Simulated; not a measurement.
# Sm4As4Te4, a composed functional: a self-consistent calculation at fixed positions

Program: an electronic-structure code (development build), plane waves with its own PAW datasets. The cell is strained, with displaced atoms. It was generated, and needn't be a real material.

## Input

Lengths are in Å, energies in eV and positions fractional. Keys for the starting density, mixing and convergence are left out.

```yaml
crystal:
  lattice:
    - [7.508237, 0.024569, 0.040655]
    - [0.013165, 4.153455, -0.008275]
    - [0.053319, -0.020254, 10.112746]
  atoms:
    - { symbol: Sm, position: [0.230946, 0.240862, 0.340331] }
    - { symbol: Sm, position: [0.270842, 0.735594, 0.848986] }
    - { symbol: Sm, position: [0.722617, 0.244724, 0.160965] }
    - { symbol: Sm, position: [0.767245, 0.755914, 0.653222] }
    - { symbol: As, position: [0.091772, 0.237641, 0.043163] }
    - { symbol: As, position: [0.407626, 0.746546, 0.528351] }
    - { symbol: As, position: [0.596905, 0.244033, 0.455993] }
    - { symbol: As, position: [0.918612, 0.738781, 0.963812] }
    - { symbol: Te, position: [0.078388, 0.243916, 0.641714] }
    - { symbol: Te, position: [0.422024, 0.741292, 0.147758] }
    - { symbol: Te, position: [0.587372, 0.249449, 0.853527] }
    - { symbol: Te, position: [0.913793, 0.746255, 0.344742] }
kpoints:
  mp_grid: { grid: [3, 4, 2], shift: [0.5, 0.0, 0.5] }
magnetization:
  spin_polarized: false
scf:
  occupations: { method: fermi_dirac }
  lower_state_search: "off"
hamiltonian:
  pseudopotentials: { kind: paw }
  xc: { exchange: { b88: 0.48, slater: 0.52 }, correlation: lda }
basis:
  ecutwfc: 420
```

## Result

- Free energy: -79858.0203 eV per cell, -6654.8350 eV per atom (its zero depends on the PAW datasets)
- Energy extrapolated to zero smearing: -79856.4175 eV per cell
- Valence electrons: 188
- k-points at the start of the run: 12
- Spin: not polarised

Electrons near each atom are the smooth valence density's integral over a sphere (radii in Å: Sm 1.40, As 1.40, Te 1.40). The spheres may overlap, only waves up to 11 Å⁻¹ are summed, and the values aren't ionic charges.

| Atom | Electrons |
|---|---|
| Sm 1 | 13.72 |
| Sm 2 | 13.70 |
| Sm 3 | 13.74 |
| Sm 4 | 13.70 |
| As 5 | 14.05 |
| As 6 | 14.01 |
| As 7 | 14.04 |
| As 8 | 14.04 |
| Te 9 | 14.21 |
| Te 10 | 14.25 |
| Te 11 | 14.22 |
| Te 12 | 14.23 |

Long-wave Fourier components of the smooth valence density, as its integral over the cell times exp(-iG·r), in electrons:

| h k l | d, Å | Re | Im |
|---|---|---|---|
| 0 0 1 | 10.112 | 0.17 | -3.69 |
| 1 0 0 | 7.508 | -0.27 | 0.85 |
| 1 0 1 | 6.059 | 11.0 | -0.33 |
| 1 0 -1 | 5.997 | 11.4 | -2.42 |
| 0 0 2 | 5.056 | 11.7 | 0.88 |
| 1 0 2 | 4.215 | 6.99 | -4.64 |
| 1 0 -2 | 4.173 | -6.39 | 0.06 |
| 0 1 0 | 4.153 | 0.26 | -0.06 |
| 0 1 -1 | 3.847 | 8.31 | 1.51 |
| 0 1 1 | 3.837 | -11.3 | -0.04 |
| 2 0 0 | 3.754 | 1.67 | -2.11 |
| 1 1 0 | 3.644 | 1.63 | 0.47 |
| 1 -1 0 | 3.624 | -0.19 | 0.58 |
| 2 0 1 | 3.532 | 13.6 | -1.21 |

This state isn't known to be the ground state.
